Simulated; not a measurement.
# Ta2O5, a composed functional: a self-consistent calculation at fixed positions

Program: an electronic-structure code (development build), plane waves with its own PAW datasets. The cell is strained, with displaced atoms. It was generated, and needn't be a real material.

## Input

Lengths are in Å, energies in eV and positions fractional. Keys for the starting density, mixing and convergence are left out.

```yaml
crystal:
  lattice:
    - [2.6915159, 2.36172532, 0.0504196]
    - [2.6874391, -2.35719209, 0.00537141]
    - [1.82264474, -0.0517206, -5.58326813]
  atoms:
    - { symbol: Ta, position: [0.21727943, 0.22258482, 0.73010552] }
    - { symbol: Ta, position: [0.79549261, 0.77423, 0.2773015] }
    - { symbol: O, position: [0.3578344, 0.03611404, 0.05684673] }
    - { symbol: O, position: [0.97097509, 0.62139092, 0.9404943] }
    - { symbol: O, position: [0.79185774, 0.41908317, 0.66932509] }
    - { symbol: O, position: [0.58925757, 0.21751613, 0.32106956] }
    - { symbol: O, position: [0.19477292, 0.78540861, 0.50668838] }
kpoints:
  mp_grid: { grid: [5, 5, 3], shift: [0.0, 0.5, 0.0] }
magnetization:
  spin_polarized: false
scf:
  occupations: { method: fermi_dirac }
  lower_state_search: "off"
hamiltonian:
  pseudopotentials: { kind: paw }
  xc: { exchange: { rpw86: 0.84, pbe: 0.16 }, correlation: lyp }
basis:
  ecutwfc: 420
```

## Result

- Free energy: -22827.1599 eV per cell, -3261.0228 eV per atom (its zero depends on the PAW datasets)
- Energy extrapolated to zero smearing: -22827.1576 eV per cell
- Valence electrons: 56
- k-points at the start of the run: 38
- Spin: not polarised

Electrons near each atom are the smooth valence density's integral over a sphere (radii in Å: Ta 1.40, O 0.95). The spheres may overlap, only waves up to 11 Å⁻¹ are summed, and the values aren't ionic charges.

| Atom | Electrons |
|---|---|
| Ta 1 | 12.08 |
| Ta 2 | 11.76 |
| O 3 | 5.75 |
| O 4 | 5.74 |
| O 5 | 6.06 |
| O 6 | 5.98 |
| O 7 | 5.83 |

Long-wave Fourier components of the smooth valence density, as its integral over the cell times exp(-iG·r), in electrons:

| h k l | d, Å | Re | Im |
|---|---|---|---|
| 0 0 1 | 5.601 | -3.10 | 0.24 |
| 1 0 0 | 3.486 | 4.15 | -0.40 |
| 0 1 0 | 3.460 | 1.41 | -0.08 |
| 0 1 1 | 3.278 | 11.0 | -6.94 |
| 1 0 1 | 3.250 | 10.7 | 5.15 |
| 0 0 2 | 2.801 | -5.45 | -0.01 |
| 1 0 -1 | 2.735 | -7.75 | -8.01 |
| 0 1 -1 | 2.694 | -6.40 | 6.69 |
| 1 1 1 | 2.654 | -0.50 | -1.24 |
| 1 1 0 | 2.565 | -9.78 | 0.36 |
| 0 1 2 | 2.452 | -2.31 | 7.91 |
| 1 0 2 | 2.419 | -2.58 | -7.71 |
| 1 -1 0 | 2.359 | -2.88 | -14.3 |
| 1 1 2 | 2.260 | -3.71 | -0.84 |

This state isn't known to be the ground state.
